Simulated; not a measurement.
# Cu6Ga2, a composed functional: a self-consistent calculation at fixed positions

Program: an electronic-structure code (development build), plane waves with its own PAW datasets. The cell is a known structure type with other elements put in, at an estimated volume. It was generated, and needn't be a real material.

## Input

Lengths are in Å, energies in eV and positions fractional. Keys for the starting density, mixing and convergence are left out.

```yaml
crystal:
  lattice:
    - [4.169634, 0.0, 0.0]
    - [-2.084817, 3.611013, 0.0]
    - [0.0, 0.0, 7.322334]
  atoms:
    - { symbol: Cu, position: [0.0, 0.0, 0.2] }
    - { symbol: Cu, position: [0.0, 0.0, 0.8] }
    - { symbol: Ga, position: [0.3333, 0.6667, 0.29] }
    - { symbol: Ga, position: [0.6667, 0.3333, 0.71] }
    - { symbol: Cu, position: [0.3333, 0.6667, 0.58] }
    - { symbol: Cu, position: [0.6667, 0.3333, 0.42] }
    - { symbol: Cu, position: [0.3333, 0.6667, 0.96] }
    - { symbol: Cu, position: [0.6667, 0.3333, 0.04] }
kpoints:
  mp_grid: { grid: [3, 3, 2], shift: [0, 0, 0] }
magnetization:
  spin_polarized: false
scf:
  occupations: { method: fermi_dirac }
hamiltonian:
  pseudopotentials: { kind: paw }
  xc:
    exchange: pbe
    correlation: pbe
    exx: { coeff: 0.369, omega: 0.308 }
basis:
  ecutwfc: 420
```

## Result

The hybrid ran on the mesh above. Its free energy and density were then corrected to a 5×5×3 mesh, by adding the change that a PBE run showed between the two meshes.

- Free energy: -47309.1992 eV per cell, -5913.6499 eV per atom (its zero depends on the PAW datasets)
- Valence electrons: 140
- k-points at the start of the run: 8
- Spin: not polarised

Electrons near each atom are the smooth valence density's integral over a sphere (radii in Å: Cu 1.40, Ga 1.40). The spheres may overlap, only waves up to 11 Å⁻¹ are summed, and the values aren't ionic charges.

| Atom | Electrons |
|---|---|
| Cu 1 | 18.63 |
| Cu 2 | 18.63 |
| Ga 3 | 12.55 |
| Ga 4 | 12.55 |
| Cu 5 | 18.84 |
| Cu 6 | 18.84 |
| Cu 7 | 18.73 |
| Cu 8 | 18.73 |

Long-wave Fourier components of the smooth valence density, as its integral over the cell times exp(-iG·r), in electrons:

| h k l | d, Å | Re | Im |
|---|---|---|---|
| 0 0 1 | 7.322 | 8.49 | 0.00 |
| 0 0 2 | 3.661 | 1.65 | 0.00 |
| 1 0 0 | 3.611 | -9.90 | 0.00 |
| 0 1 0 | 3.611 | -9.90 | 0.00 |
| 1 -1 0 | 3.611 | -9.96 | 0.00 |
| 1 0 1 | 3.239 | 13.5 | 0.00 |
| 1 0 -1 | 3.239 | 7.02 | 0.00 |
| 0 1 1 | 3.239 | 7.02 | 0.00 |
| 0 1 -1 | 3.239 | 13.5 | 0.00 |
| 1 -1 1 | 3.239 | 7.02 | 0.00 |
| 1 -1 -1 | 3.239 | 13.5 | 0.00 |
| 0 1 2 | 2.571 | -32.2 | 0.00 |
| 0 1 -2 | 2.571 | -35.3 | 0.00 |
| 1 0 2 | 2.571 | -35.3 | 0.00 |

This state isn't known to be the ground state.
